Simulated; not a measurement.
# CaTiO3, a composed functional: a self-consistent calculation at fixed positions

Program: an electronic-structure code (development build), plane waves with its own PAW datasets. The cell matches entry 1011211 of the Crystallography Open Database, at 1.043 times its volume per atom.

## Input

Lengths are in Å, energies in eV and positions fractional. Keys for the starting density, mixing and convergence are left out.

```yaml
crystal:
  lattice:
    - [3.84909388, 0.0, 0.0]
    - [0.0, 3.84909388, 0.0]
    - [0.0, 0.0, 3.84909388]
  atoms:
    - { symbol: Ca, position: [0.0, 0.0, 0.0], spin: 0.0 }
    - { symbol: Ti, position: [0.5, 0.5, 0.5], spin: 1.0 }
    - { symbol: O, position: [0.5, 0.5, 0.0], spin: 0.0 }
    - { symbol: O, position: [0.0, 0.5, 0.5], spin: 0.0 }
    - { symbol: O, position: [0.5, 0.0, 0.5], spin: 0.0 }
kpoints:
  mp_grid: { grid: [3, 3, 3], shift: [0, 0, 0] }
magnetization:
  spin_polarized: true
scf:
  occupations: { method: fermi_dirac, width: 0.1182 }
hamiltonian:
  pseudopotentials: { kind: paw }
  xc: { exchange: pbesol, correlation: pbesol, exx: { coeff: 0.336 } }
basis:
  ecutwfc: 420
```

## Result

The hybrid ran on the mesh above. Its free energy and density were then corrected to a 5×5×5 mesh, by adding the change that a PBEsol run showed between the two meshes.

- Free energy: -5986.2011 eV per cell, -1197.2402 eV per atom (its zero depends on the PAW datasets)
- Valence electrons: 40
- k-points at the start of the run: 4
- Spin: collinear, with every site's spin moment under 0.01 μB

Electrons near each atom are the smooth valence density's integral over a sphere (radii in Å: Ca 1.40, Ti 1.40, O 0.95). The spheres may overlap, only waves up to 11 Å⁻¹ are summed, and the values aren't ionic charges.

| Atom | Electrons |
|---|---|
| Ca 1 | 8.31 |
| Ti 2 | 12.23 |
| O 3 | 5.80 |
| O 4 | 5.80 |
| O 5 | 5.80 |

Long-wave Fourier components of the smooth valence density, as its integral over the cell times exp(-iG·r), in electrons:

| h k l | d, Å | Re | Im |
|---|---|---|---|
| 0 0 1 | 3.849 | -6.86 | 0.00 |
| 0 1 0 | 3.849 | -6.86 | 0.00 |
| 1 0 0 | 3.849 | -6.86 | 0.00 |
| 0 1 1 | 2.722 | 7.36 | 0.00 |
| 0 1 -1 | 2.722 | 7.36 | 0.00 |
| 1 0 1 | 2.722 | 7.36 | 0.00 |
| 1 0 -1 | 2.722 | 7.36 | 0.00 |
| 1 1 0 | 2.722 | 7.36 | 0.00 |
| 1 -1 0 | 2.722 | 7.36 | 0.00 |
| 1 1 1 | 2.222 | 9.27 | 0.00 |
| 1 1 -1 | 2.222 | 9.27 | 0.00 |
| 1 -1 1 | 2.222 | 9.27 | 0.00 |
| 1 -1 -1 | 2.222 | 9.27 | 0.00 |
| 0 0 2 | 1.925 | 16.5 | 0.00 |

This state isn't known to be the ground state.
